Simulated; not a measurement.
# N8, r2SCAN: a self-consistent calculation at fixed positions

Program: an electronic-structure code (development build), plane waves with its own PAW datasets. The cell is strained, with displaced atoms. It was generated, and needn't be a real material.

## Input

Lengths are in Å, energies in eV and positions fractional. Keys for the starting density, mixing and convergence are left out.

```yaml
crystal:
  lattice:
    - [5.63833885, 0.05420213, -0.15227727]
    - [0.05420213, 5.6579867, 0.03846305]
    - [-0.15227727, 0.03846305, 5.7878034]
  atoms:
    - { symbol: "N", position: [0.05162731, 0.06348723, 0.05509032] }
    - { symbol: "N", position: [0.45609056, 0.93897968, 0.556994] }
    - { symbol: "N", position: [0.56139016, 0.44301462, 0.94886425] }
    - { symbol: "N", position: [0.92614423, 0.54382237, 0.44005976] }
    - { symbol: "N", position: [0.94769341, 0.95453295, 0.95496484] }
    - { symbol: "N", position: [0.56291923, 0.04806861, 0.45511672] }
    - { symbol: "N", position: [0.44462891, 0.55553628, 0.06505768] }
    - { symbol: "N", position: [0.05212436, 0.44019683, 0.55114321] }
kpoints:
  mp_grid: { grid: [3, 3, 3], shift: [0.0, 0.5, 0.5] }
magnetization:
  spin_polarized: false
scf:
  occupations: { method: fermi_dirac, width: 0.027 }
  lower_state_search: "off"
hamiltonian:
  pseudopotentials: { kind: paw }
  xc: r2scan
basis:
  ecutwfc: 500
```

## Result

- Free energy: -3077.8663 eV per cell, -384.7333 eV per atom (its zero depends on the PAW datasets)
- Energy extrapolated to zero smearing: -3077.8663 eV per cell
- Valence electrons: 40
- k-points at the start of the run: 14
- Spin: not polarised

Electrons near each atom are the smooth valence density's integral over a sphere (radii in Å: N 1.02). The spheres may overlap, only waves up to 11 Å⁻¹ are summed, and the values aren't ionic charges.

| Atom | Electrons |
|---|---|
| N 1 | 5.84 |
| N 2 | 5.67 |
| N 3 | 5.32 |
| N 4 | 5.57 |
| N 5 | 5.84 |
| N 6 | 5.67 |
| N 7 | 5.32 |
| N 8 | 5.57 |

Long-wave Fourier components of the smooth valence density, as its integral over the cell times exp(-iG·r), in electrons:

| h k l | d, Å | Re | Im |
|---|---|---|---|
| 0 0 1 | 5.781 | -0.04 | -0.53 |
| 0 1 0 | 5.657 | 0.00 | -0.59 |
| 1 0 0 | 5.632 | -0.06 | 1.22 |
| 1 0 -1 | 4.146 | 0.45 | -0.33 |
| 0 1 1 | 4.072 | 0.27 | 0.28 |
| 1 1 0 | 4.031 | 0.08 | -1.25 |
| 0 1 -1 | 4.015 | 0.03 | -0.91 |
| 1 -1 0 | 3.952 | 0.06 | 1.00 |
| 1 0 1 | 3.930 | 0.60 | -0.98 |
| 1 1 -1 | 3.351 | 23.5 | 0.72 |
| 1 -1 -1 | 3.337 | 22.9 | 0.18 |
| 1 1 1 | 3.264 | 22.8 | -0.14 |
| 1 -1 1 | 3.193 | 22.4 | -1.00 |
| 0 0 2 | 2.891 | 19.3 | -0.83 |

This state isn't known to be the ground state.
